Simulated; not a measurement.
# Ni4Cr4Se4, PBE: a self-consistent calculation at fixed positions

Program: an electronic-structure code (development build), plane waves with its own PAW datasets. The cell is a known structure type with other elements put in, at an estimated volume. It was generated, and needn't be a real material.

## Input

Lengths are in Å, energies in eV and positions fractional. Keys for the starting density, mixing and convergence are left out.

```yaml
crystal:
  lattice:
    - [5.477045, 0.0, 0.0]
    - [0.0, 5.477045, 0.0]
    - [0.0, 0.0, 5.477045]
  atoms:
    - { symbol: Ni, position: [0.0001, 0.0001, 0.0001] }
    - { symbol: Ni, position: [0.4999, 0.9999, 0.5001] }
    - { symbol: Ni, position: [0.5001, 0.4999, 0.9999] }
    - { symbol: Ni, position: [0.9999, 0.5001, 0.4999] }
    - { symbol: Cr, position: [0.6208, 0.6208, 0.6208] }
    - { symbol: Cr, position: [0.8792, 0.3792, 0.1208] }
    - { symbol: Cr, position: [0.1208, 0.8792, 0.3792] }
    - { symbol: Cr, position: [0.3792, 0.1208, 0.8792] }
    - { symbol: Se, position: [0.3789, 0.3789, 0.3789] }
    - { symbol: Se, position: [0.1211, 0.6211, 0.8789] }
    - { symbol: Se, position: [0.8789, 0.1211, 0.6211] }
    - { symbol: Se, position: [0.6211, 0.8789, 0.1211] }
kpoints:
  mp_grid: { grid: [4, 4, 4], shift: [0.0, 0.0, 0.0] }
magnetization:
  spin_polarized: false
scf:
  occupations: { method: methfessel_paxton, width: 0.0594 }
  lower_state_search: "off"
hamiltonian:
  pseudopotentials: { kind: paw }
  xc: pbe
basis:
  ecutwfc: 420
```

## Result

- Free energy: -58738.9493 eV per cell, -4894.9124 eV per atom (its zero depends on the PAW datasets)
- Energy extrapolated to zero smearing: -58738.9493 eV per cell
- Valence electrons: 192
- k-points at the start of the run: 11
- Spin: not polarised

Electrons near each atom are the smooth valence density's integral over a sphere (radii in Å: Ni 1.38, Cr 1.40, Se 1.40). The spheres may overlap, only waves up to 11 Å⁻¹ are summed, and the values aren't ionic charges.

| Atom | Electrons |
|---|---|
| Ni 1 | 18.51 |
| Ni 2 | 18.51 |
| Ni 3 | 18.51 |
| Ni 4 | 18.51 |
| Cr 5 | 13.60 |
| Cr 6 | 13.60 |
| Cr 7 | 13.60 |
| Cr 8 | 13.60 |
| Se 9 | 15.46 |
| Se 10 | 15.46 |
| Se 11 | 15.46 |
| Se 12 | 15.46 |

Long-wave Fourier components of the smooth valence density, as its integral over the cell times exp(-iG·r), in electrons:

| h k l | d, Å | Re | Im |
|---|---|---|---|
| 0 1 1 | 3.873 | 0.00 | 3.13 |
| 0 1 -1 | 3.873 | 0.00 | 3.13 |
| 1 0 1 | 3.873 | 0.00 | 3.13 |
| 1 0 -1 | 3.873 | 0.00 | -3.13 |
| 1 1 0 | 3.873 | 0.00 | 3.13 |
| 1 -1 0 | 3.873 | 0.00 | 3.13 |
| 1 1 1 | 3.162 | 23.9 | 2.17 |
| 1 1 -1 | 3.162 | 23.9 | -2.17 |
| 1 -1 1 | 3.162 | 23.9 | -2.17 |
| 1 -1 -1 | 3.162 | 23.9 | 2.17 |
| 0 0 2 | 2.739 | 56.2 | 0.00 |
| 0 2 0 | 2.739 | 56.2 | 0.00 |
| 2 0 0 | 2.739 | 56.2 | 0.00 |
| 0 1 2 | 2.449 | 0.00 | -3.97 |

This state isn't known to be the ground state.
